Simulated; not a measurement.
# Hg4Ni4Cl4S4, a composed functional: a self-consistent calculation at fixed positions

Program: an electronic-structure code (development build), plane waves with its own PAW datasets. The cell is a known structure type with other elements put in, at an estimated volume. It was generated, and needn't be a real material.

## Input

Lengths are in Å, energies in eV and positions fractional. Keys for the starting density, mixing and convergence are left out.

```yaml
crystal:
  lattice:
    - [8.42762857, 0.0, 0.0]
    - [4.21381379, -8.59537438, 0.0]
    - [0.0, 0.0, -4.31504819]
  atoms:
    - { symbol: Hg, position: [0.7382, 0.0, 0.5] }
    - { symbol: Hg, position: [0.2618, 0.0, 0.5] }
    - { symbol: Hg, position: [0.8529, 0.2942, 0.5] }
    - { symbol: Hg, position: [0.1471, 0.7058, 0.5] }
    - { symbol: Ni, position: [0.5736, 0.2794, 0.0] }
    - { symbol: Ni, position: [0.4264, 0.7206, 0.0] }
    - { symbol: Ni, position: [0.853, 0.7206, 0.0] }
    - { symbol: Ni, position: [0.147, 0.2794, 0.0] }
    - { symbol: Cl, position: [0.7525, 0.495, 0.0] }
    - { symbol: Cl, position: [0.2475, 0.505, 0.0] }
    - { symbol: Cl, position: [0.5, 0.0, 0.0] }
    - { symbol: Cl, position: [0.0, 0.0, 0.0] }
    - { symbol: S, position: [0.6078, 0.2586, 0.5] }
    - { symbol: S, position: [0.3922, 0.7414, 0.5] }
    - { symbol: S, position: [0.8664, 0.7414, 0.5] }
    - { symbol: S, position: [0.1336, 0.2586, 0.5] }
kpoints:
  mp_grid: { grid: [3, 2, 4], shift: [0.5, 0.5, 0.0] }
magnetization:
  spin_polarized: false
scf:
  occupations: { method: fermi_dirac }
  lower_state_search: "off"
hamiltonian:
  pseudopotentials: { kind: paw }
  xc: { exchange: { rpw86: 0.36, pbe: 0.64 }, correlation: pbe }
basis:
  ecutwfc: 420
```

## Result

- Free energy: -86736.6620 eV per cell, -5421.0414 eV per atom (its zero depends on the PAW datasets)
- Energy extrapolated to zero smearing: -86736.3969 eV per cell
- Valence electrons: 204
- k-points at the start of the run: 9
- Spin: not polarised

Electrons near each atom are the smooth valence density's integral over a sphere (radii in Å: Hg 1.40, Ni 1.38, Cl 1.28, S 1.32). The spheres may overlap, only waves up to 11 Å⁻¹ are summed, and the values aren't ionic charges.

| Atom | Electrons |
|---|---|
| Hg 1 | 18.90 |
| Hg 2 | 18.90 |
| Hg 3 | 18.90 |
| Hg 4 | 18.90 |
| Ni 5 | 17.56 |
| Ni 6 | 17.56 |
| Ni 7 | 17.56 |
| Ni 8 | 17.56 |
| Cl 9 | 6.19 |
| Cl 10 | 6.19 |
| Cl 11 | 6.19 |
| Cl 12 | 6.19 |
| S 13 | 5.88 |
| S 14 | 5.88 |
| S 15 | 5.88 |
| S 16 | 5.88 |

Long-wave Fourier components of the smooth valence density, as its integral over the cell times exp(-iG·r), in electrons:

| h k l | d, Å | Re | Im |
|---|---|---|---|
| 0 1 0 | 8.595 | 13.3 | 0.00 |
| 1 0 0 | 7.567 | 8.46 | 0.00 |
| 1 1 0 | 7.567 | 8.46 | 0.00 |
| 1 2 0 | 4.739 | -19.3 | 0.00 |
| 1 -1 0 | 4.739 | -19.3 | 0.00 |
| 0 0 1 | 4.315 | 3.86 | 0.00 |
| 0 2 0 | 4.298 | -48.9 | 0.00 |
| 2 1 0 | 4.214 | -50.5 | 0.00 |
| 0 1 1 | 3.856 | -31.6 | 0.00 |
| 0 1 -1 | 3.856 | -31.6 | 0.00 |
| 2 0 0 | 3.784 | -26.2 | 0.00 |
| 2 2 0 | 3.784 | -26.2 | 0.00 |
| 1 1 1 | 3.748 | -23.1 | 0.00 |
| 1 1 -1 | 3.748 | -23.1 | 0.00 |

This state isn't known to be the ground state.
